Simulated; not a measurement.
# Cs2F7Au2, r2SCAN: a self-consistent calculation at fixed positions

Program: an electronic-structure code (development build), plane waves with its own PAW datasets. The system is an isolated atom, molecule or cluster in a periodic box.

## Input

Lengths are in Å, energies in eV and positions fractional. Keys for the starting density, mixing and convergence are left out.

```yaml
crystal:
  lattice:
    - [15.061847, 0.0, 0.0]
    - [0.0, 13.768885, 0.0]
    - [0.0, 0.0, 15.094906]
  atoms:
    - { symbol: Cs, position: [0.591247051, 0.668048982, 0.579228082] }
    - { symbol: F, position: [0.303455173, 0.54937077, 0.559166859] }
    - { symbol: F, position: [0.486215131, 0.558884558, 0.697209423] }
    - { symbol: F, position: [0.696544827, 0.546175411, 0.470873879] }
    - { symbol: F, position: [0.479275952, 0.331951018, 0.487158843] }
    - { symbol: Cs, position: [0.464188848, 0.647045975, 0.307523861] }
    - { symbol: F, position: [0.304500426, 0.54043099, 0.337427209] }
    - { symbol: F, position: [0.48265126, 0.537637547, 0.475169778] }
    - { symbol: F, position: [0.61755993, 0.538823098, 0.302790577] }
    - { symbol: Au, position: [0.660404825, 0.443198756, 0.393124256] }
    - { symbol: Au, position: [0.399776336, 0.442003587, 0.525265283] }
kpoints:
  mp_grid: { grid: [1, 1, 1], shift: [0.0, 0.0, 0.0] }
magnetization:
  spin_polarized: false
scf:
  occupations: { method: fermi_dirac }
  lower_state_search: "off"
hamiltonian:
  pseudopotentials: { kind: paw }
  xc: r2scan
total_charge: -1
basis:
  ecutwfc: 500
```

## Result

- Free energy: -43362.7150 eV per cell, -3942.0650 eV per atom (its zero depends on the PAW datasets)
- Energy extrapolated to zero smearing: -43362.5336 eV per cell
- Valence electrons: 106
- k-points at the start of the run: 1
- Spin: not polarised

Electrons near each atom are the smooth valence density's integral over a sphere (radii in Å: Cs 1.40, F 0.96, Au 1.40). The spheres may overlap, only waves up to 11 Å⁻¹ are summed, and the values aren't ionic charges.

| Atom | Electrons |
|---|---|
| Cs 1 | 6.68 |
| F 2 | 6.61 |
| F 3 | 6.61 |
| F 4 | 6.74 |
| F 5 | 6.66 |
| Cs 6 | 6.68 |
| F 7 | 6.60 |
| F 8 | 6.70 |
| F 9 | 6.71 |
| Au 10 | 17.86 |
| Au 11 | 17.69 |

Long-wave Fourier components of the smooth valence density, as its integral over the cell times exp(-iG·r), in electrons:

| h k l | d, Å | Re | Im |
|---|---|---|---|
| 0 0 1 | 15.095 | -79.2 | -18.8 |
| 1 0 0 | 15.062 | -73.5 | 2.83 |
| 0 1 0 | 13.769 | -88.4 | 6.50 |
| 1 0 1 | 10.662 | 64.3 | 7.99 |
| 1 0 -1 | 10.662 | 43.7 | -9.99 |
| 0 1 1 | 10.173 | 65.7 | 17.8 |
| 0 1 -1 | 10.173 | 66.3 | -15.4 |
| 1 1 0 | 10.162 | 58.8 | -6.15 |
| 1 -1 0 | 10.162 | 59.6 | 2.89 |
| 1 1 1 | 8.430 | -52.6 | -15.4 |
| 1 1 -1 | 8.430 | -30.0 | 10.4 |
| 1 -1 1 | 8.430 | -56.0 | 0.57 |
| 1 -1 -1 | 8.430 | -35.0 | 3.82 |
| 0 0 2 | 7.548 | 29.3 | 17.6 |

This state isn't known to be the ground state.
